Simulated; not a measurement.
# S4Cu2Sc2, PBE +U with spin-orbit coupling: a self-consistent calculation at fixed positions

Program: an electronic-structure code (development build), plane waves with its own PAW datasets. The cell matches entry 1527295 of the Crystallography Open Database, at 1.043 times its volume per atom.

## Input

Lengths are in Å, energies in eV and positions fractional. Keys for the starting density, mixing and convergence are left out.

```yaml
crystal:
  lattice:
    - [1.893033, 3.278827, 6.18419]
    - [-1.893033, 3.278827, 0.0]
    - [1.893033, 3.278827, -6.18419]
  atoms:
    - { symbol: S, position: [0.05465, 0.3334, 0.27865] }
    - { symbol: S, position: [0.55465, 0.3334, 0.77865] }
    - { symbol: S, position: [0.46045, 0.6666, 0.20625] }
    - { symbol: S, position: [0.96045, 0.6666, 0.70625] }
    - { symbol: Cu, position: [0.37295, 0.3334, 0.96035], spin: 1, spin_axis: [0.26107, 0.45218, -0.85286] }
    - { symbol: Cu, position: [0.87295, 0.3334, 0.46035], spin: 1, spin_axis: [0.26107, 0.45218, -0.85286] }
    - { symbol: Sc, position: [0.0, 0.0, 0.0] }
    - { symbol: Sc, position: [0.5, 0.0, 0.5] }
kpoints:
  mp_grid: { grid: [3, 6, 3], shift: [0.5, 0.5, 0.5] }
magnetization:
  noncollinear: true
  spin_orbit: true
scf:
  occupations: { method: fermi_dirac }
hamiltonian:
  pseudopotentials: { kind: paw_fr }
  xc: pbe
  hubbard:
    projectors: all-electron-ortho-atomic
    sites: [{ species: Cu, l: d, u_eff: 4.81 }]
basis:
  ecutwfc: 420
```

## Result

- Free energy: -21140.5008 eV per cell, -2642.5626 eV per atom (its zero depends on the PAW datasets)
- Energy extrapolated to zero smearing: -21140.5006 eV per cell
- Valence electrons: 84
- k-points at the start of the run: 54
- Spin: spinor wavefunctions, with every site's spin moment under 0.01 μB

Electrons near each atom are the smooth valence density's integral over a sphere (radii in Å: S 1.32, Cu 1.40, Sc 1.40). The spheres may overlap, only waves up to 11 Å⁻¹ are summed, and the values aren't ionic charges.

| Atom | Electrons |
|---|---|
| S 1 | 5.42 |
| S 2 | 5.42 |
| S 3 | 5.46 |
| S 4 | 5.46 |
| Cu 5 | 18.68 |
| Cu 6 | 18.68 |
| Sc 7 | 9.46 |
| Sc 8 | 9.46 |

Eigenvalues of the Hubbard occupation matrices (spin and orbital together):

- Cu 5 3d: 0.98 0.98 0.99 0.99 0.99 0.99 0.99 0.99 0.99 0.99
- Cu 6 3d: 0.98 0.98 0.99 0.99 0.99 0.99 0.99 0.99 0.99 0.99

Long-wave Fourier components of the smooth valence density, as its integral over the cell times exp(-iG·r), in electrons:

| h k l | d, Å | Re | Im |
|---|---|---|---|
| 1 0 -1 | 6.184 | -10.3 | -18.4 |
| 0 1 0 | 3.279 | -7.87 | -26.2 |
| 1 0 1 | 3.279 | -7.85 | -26.2 |
| 1 1 1 | 3.279 | -7.85 | 26.2 |
| 2 0 -2 | 3.092 | 15.5 | 28.5 |
| 0 0 2 | 2.897 | 28.4 | 12.9 |
| 1 1 -1 | 2.897 | 19.5 | 27.9 |
| 1 -1 -1 | 2.897 | 28.5 | -12.8 |
| 2 0 0 | 2.897 | 19.5 | 27.9 |
| 0 1 2 | 2.897 | 19.5 | -27.9 |
| 2 1 0 | 2.897 | 28.4 | -12.9 |
| 1 0 -3 | 2.250 | -13.7 | -1.62 |
| 2 1 -2 | 2.250 | 26.4 | -21.5 |
| 2 -1 -2 | 2.250 | -13.7 | -1.64 |

This state isn't known to be the ground state.
